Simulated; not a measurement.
# Zr8Br8, r2SCAN: a self-consistent calculation at fixed positions

Program: an electronic-structure code (development build), plane waves with its own PAW datasets. The cell is a slab in vacuum. It was generated, and needn't be a real material.

## Input

Lengths are in Å, energies in eV and positions fractional. Keys for the starting density, mixing and convergence are left out.

```yaml
crystal:
  lattice:
    - [9.676759, 0.0, 0.0]
    - [0.660086, -3.488424, 0.0]
    - [0.0, 0.0, 28.78608001]
  atoms:
    - { symbol: Zr, position: [0.580363, 0.495094, 0.37012454] }
    - { symbol: Zr, position: [0.578858, 0.939246, 0.47572939] }
    - { symbol: Zr, position: [0.522851, 0.490241, 0.57739264] }
    - { symbol: Zr, position: [0.502064, 0.988217, 0.68496945] }
    - { symbol: Zr, position: [0.333634, 0.181048, 0.31928898] }
    - { symbol: Zr, position: [0.3232, 0.59581, 0.42569696] }
    - { symbol: Zr, position: [0.283537, 0.150566, 0.52925494] }
    - { symbol: Zr, position: [0.248022, 0.61615, 0.64672081] }
    - { symbol: Br, position: [0.165907, 0.11087, 0.38194695] }
    - { symbol: Br, position: [0.127238, 0.69988, 0.48152] }
    - { symbol: Br, position: [0.082588, 0.204805, 0.59565904] }
    - { symbol: Br, position: [0.062175, 0.630628, 0.70471839] }
    - { symbol: Br, position: [0.82174, 0.288809, 0.29528161] }
    - { symbol: Br, position: [0.771862, 0.811194, 0.40559256] }
    - { symbol: Br, position: [0.770336, 0.326252, 0.50758211] }
    - { symbol: Br, position: [0.6976, 0.900003, 0.63183325] }
kpoints:
  mp_grid: { grid: [2, 5, 1], shift: [0.0, 0.5, 0.0] }
magnetization:
  spin_polarized: false
scf:
  occupations: { method: cold, width: 0.0656 }
  lower_state_search: "off"
hamiltonian:
  pseudopotentials: { kind: paw }
  xc: r2scan
efield:
  axis: 3
  dipole_correction: true
  amplitude: -0.213
basis:
  ecutwfc: 500
```

## Result

- Free energy: -55912.0136 eV per cell, -3494.5009 eV per atom (its zero depends on the PAW datasets)
- Energy extrapolated to zero smearing: -55912.0144 eV per cell
- Valence electrons: 152
- k-points at the start of the run: 6
- Spin: not polarised

Electrons near each atom are the smooth valence density's integral over a sphere (radii in Å: Zr 1.40, Br 1.40). The spheres may overlap, only waves up to 11 Å⁻¹ are summed, and the values aren't ionic charges.

| Atom | Electrons |
|---|---|
| Zr 1 | 9.86 |
| Zr 2 | 9.88 |
| Zr 3 | 9.83 |
| Zr 4 | 10.00 |
| Zr 5 | 9.93 |
| Zr 6 | 10.13 |
| Zr 7 | 9.92 |
| Zr 8 | 9.91 |
| Br 9 | 6.36 |
| Br 10 | 6.34 |
| Br 11 | 6.21 |
| Br 12 | 6.18 |
| Br 13 | 5.98 |
| Br 14 | 6.23 |
| Br 15 | 6.18 |
| Br 16 | 6.27 |

Long-wave Fourier components of the smooth valence density, as its integral over the cell times exp(-iG·r), in electrons:

| h k l | d, Å | Re | Im |
|---|---|---|---|
| 0 0 1 | 28.786 | -109 | 1.57 |
| 0 0 2 | 14.393 | 22.8 | 0.69 |
| 0 0 3 | 9.595 | 26.6 | -5.30 |
| 1 0 0 | 9.508 | -32.1 | -19.9 |
| 1 0 1 | 9.028 | 31.2 | 16.0 |
| 1 0 -1 | 9.028 | 18.9 | 12.6 |
| 1 0 2 | 7.933 | -13.2 | -5.01 |
| 1 0 -2 | 7.933 | -3.55 | 0.39 |
| 0 0 4 | 7.197 | -16.5 | 7.22 |
| 1 0 3 | 6.754 | -6.69 | -3.49 |
| 1 0 -3 | 6.754 | -5.87 | -8.67 |
| 0 0 5 | 5.757 | -11.1 | -3.96 |
| 1 0 4 | 5.738 | 10.1 | 3.70 |
| 1 0 -4 | 5.738 | 6.90 | 5.78 |

This state isn't known to be the ground state.
